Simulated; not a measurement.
# Ge, a composed functional: a self-consistent calculation at fixed positions

Program: an electronic-structure code (development build), plane waves with its own PAW datasets. The system is an isolated atom, molecule or cluster in a periodic box.

## Input

Lengths are in Å, energies in eV and positions fractional. Keys for the starting density, mixing and convergence are left out.

```yaml
crystal:
  lattice:
    - [9.17875, 0.0, 0.0]
    - [0.0, 8.672535, 0.0]
    - [0.0, 0.0, 8.647913]
  atoms:
    - { symbol: Ge, position: [0.85193, 0.834149, 0.960669] }
kpoints:
  mp_grid: { grid: [1, 1, 1], shift: [0.0, 0.0, 0.0] }
magnetization:
  spin_polarized: false
scf:
  occupations: { method: fermi_dirac }
  lower_state_search: "off"
hamiltonian:
  pseudopotentials: { kind: paw }
  xc: { exchange: { b88: 0.27, slater: 0.73 }, correlation: lda }
basis:
  ecutwfc: 420
```

## Result

- Free energy: -4245.1456 eV per cell, -4245.1456 eV per atom (its zero depends on the PAW datasets)
- Energy extrapolated to zero smearing: -4244.9546 eV per cell
- Valence electrons: 14
- k-points at the start of the run: 1
- Spin: not polarised

Electrons near each atom are the smooth valence density's integral over a sphere (radii in Å: Ge 1.40). The spheres may overlap, only waves up to 11 Å⁻¹ are summed, and the values aren't ionic charges.

| Atom | Electrons |
|---|---|
| Ge 1 | 12.33 |

Long-wave Fourier components of the smooth valence density, as its integral over the cell times exp(-iG·r), in electrons:

| h k l | d, Å | Re | Im |
|---|---|---|---|
| 1 0 0 | 9.179 | 7.91 | 10.6 |
| 0 1 0 | 8.672 | 6.64 | 11.4 |
| 0 0 1 | 8.648 | 12.8 | 3.22 |
| 1 1 0 | 6.304 | -4.89 | 11.5 |
| 1 -1 0 | 6.304 | 12.4 | -1.40 |
| 1 0 1 | 6.294 | 4.80 | 11.6 |
| 1 0 -1 | 6.294 | 9.71 | 7.91 |
| 0 1 1 | 6.124 | 3.46 | 12.0 |
| 0 1 -1 | 6.124 | 8.72 | 8.89 |
| 1 1 1 | 5.094 | -7.19 | 9.49 |
| 1 1 -1 | 5.094 | -1.83 | 11.8 |
| 1 -1 1 | 5.094 | 11.8 | 1.61 |
| 1 -1 -1 | 5.094 | 11.1 | -4.18 |
| 2 0 0 | 4.589 | -3.29 | 11.0 |

This state isn't known to be the ground state.
